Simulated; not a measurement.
# Y2B2Al2, r2SCAN: a self-consistent calculation at fixed positions

Program: an electronic-structure code (development build), plane waves with its own PAW datasets. The cell is a known structure type with other elements put in, at an estimated volume. It was generated, and needn't be a real material.

## Input

Lengths are in Å, energies in eV and positions fractional. Keys for the starting density, mixing and convergence are left out.

```yaml
crystal:
  lattice:
    - [3.738319, 0.0, 0.0]
    - [1.86916, -4.818604, 0.0]
    - [0.0, 0.0, -5.342047]
  atoms:
    - { symbol: "Y", position: [0.3058, 0.3884, 0.75] }
    - { symbol: "Y", position: [0.6942, 0.6116, 0.25] }
    - { symbol: B, position: [0.5992, 0.8016, 0.75] }
    - { symbol: B, position: [0.4008, 0.1984, 0.25] }
    - { symbol: Al, position: [0.0, 0.0, 0.0] }
    - { symbol: Al, position: [0.0, 0.0, 0.5] }
kpoints:
  mp_grid: { grid: [5, 4, 4], shift: [0.5, 0.5, 0.5] }
magnetization:
  spin_polarized: false
scf:
  occupations: { method: fermi_dirac }
  lower_state_search: "off"
hamiltonian:
  pseudopotentials: { kind: paw }
  xc: r2scan
basis:
  ecutwfc: 500
```

## Result

- Free energy: -9114.7565 eV per cell, -1519.1261 eV per atom (its zero depends on the PAW datasets)
- Energy extrapolated to zero smearing: -9114.7128 eV per cell
- Valence electrons: 34
- k-points at the start of the run: 20
- Spin: not polarised

Electrons near each atom are the smooth valence density's integral over a sphere (radii in Å: Y 1.40, B 1.15, Al 1.40). The spheres may overlap, only waves up to 11 Å⁻¹ are summed, and the values aren't ionic charges.

| Atom | Electrons |
|---|---|
| Y 1 | 9.01 |
| Y 2 | 9.01 |
| B 3 | 2.57 |
| B 4 | 2.57 |
| Al 5 | 2.31 |
| Al 6 | 2.31 |

Long-wave Fourier components of the smooth valence density, as its integral over the cell times exp(-iG·r), in electrons:

| h k l | d, Å | Re | Im |
|---|---|---|---|
| 0 1 0 | 4.819 | -7.49 | 0.00 |
| 0 1 1 | 3.578 | 4.82 | 0.00 |
| 0 1 -1 | 3.578 | -4.82 | 0.00 |
| 1 0 0 | 3.485 | -5.26 | 0.00 |
| 1 1 0 | 3.485 | -5.26 | 0.00 |
| 1 0 1 | 2.919 | 7.94 | 0.00 |
| 1 0 -1 | 2.919 | -7.94 | 0.00 |
| 1 1 1 | 2.919 | -7.94 | 0.00 |
| 1 1 -1 | 2.919 | 7.94 | 0.00 |
| 0 0 2 | 2.671 | -10.8 | 0.00 |
| 1 -1 0 | 2.436 | 7.65 | 0.00 |
| 1 2 0 | 2.436 | 7.64 | 0.00 |
| 0 1 2 | 2.336 | 5.29 | 0.00 |
| 0 1 -2 | 2.336 | 5.29 | 0.00 |

This state isn't known to be the ground state.
